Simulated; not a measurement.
# CdHgO2, r2SCAN: a self-consistent calculation at fixed positions

Program: an electronic-structure code (development build), plane waves with its own PAW datasets. The cell is strained, with displaced atoms. It was generated, and needn't be a real material.

## Input

Lengths are in Å, energies in eV and positions fractional. Keys for the starting density, mixing and convergence are left out.

```yaml
crystal:
  lattice:
    - [2.947076, 1.789179, 0.039343]
    - [2.943268, -1.782633, 0.066426]
    - [0.023553, 0.046233, -5.894968]
  atoms:
    - { symbol: Cd, position: [0.004951, 0.028345, 0.975552] }
    - { symbol: Hg, position: [0.544309, 0.433167, 0.482498] }
    - { symbol: O, position: [0.355932, 0.311245, 0.222761] }
    - { symbol: O, position: [0.695837, 0.660224, 0.771641] }
kpoints:
  mp_grid: { grid: [6, 6, 3], shift: [0.0, 0.0, 0.0] }
magnetization:
  spin_polarized: false
scf:
  occupations: { method: tetrahedron }
  lower_state_search: "off"
hamiltonian:
  pseudopotentials: { kind: paw }
  xc: r2scan
basis:
  ecutwfc: 500
```

## Result

- Free energy: -23230.5060 eV per cell, -5807.6265 eV per atom (its zero depends on the PAW datasets)
- Valence electrons: 52
- k-points at the start of the run: 56
- Spin: not polarised

Electrons near each atom are the smooth valence density's integral over a sphere (radii in Å: Cd 1.40, Hg 1.40, O 0.95). The spheres may overlap, only waves up to 11 Å⁻¹ are summed, and the values aren't ionic charges.

| Atom | Electrons |
|---|---|
| Cd 1 | 18.55 |
| Hg 2 | 19.14 |
| O 3 | 5.78 |
| O 4 | 5.64 |

Long-wave Fourier components of the smooth valence density, as its integral over the cell times exp(-iG·r), in electrons:

| h k l | d, Å | Re | Im |
|---|---|---|---|
| 0 0 1 | 5.894 | 1.94 | 0.83 |
| 1 0 0 | 3.057 | -2.86 | 3.76 |
| 0 1 0 | 3.051 | -2.26 | -7.91 |
| 0 0 2 | 2.947 | 16.2 | 6.38 |
| 1 1 0 | 2.945 | 20.2 | -0.67 |
| 0 1 -1 | 2.732 | 29.6 | -0.13 |
| 1 0 1 | 2.720 | 15.9 | 0.75 |
| 1 0 -1 | 2.707 | 29.3 | -7.79 |
| 0 1 1 | 2.687 | 14.4 | 4.56 |
| 1 1 -1 | 2.650 | -6.90 | -4.07 |
| 1 1 1 | 2.620 | 7.45 | -3.75 |
| 0 1 -2 | 2.142 | 5.12 | -6.19 |
| 1 0 2 | 2.128 | 2.24 | 3.15 |
| 1 0 -2 | 2.115 | 6.56 | -0.17 |

This state isn't known to be the ground state.
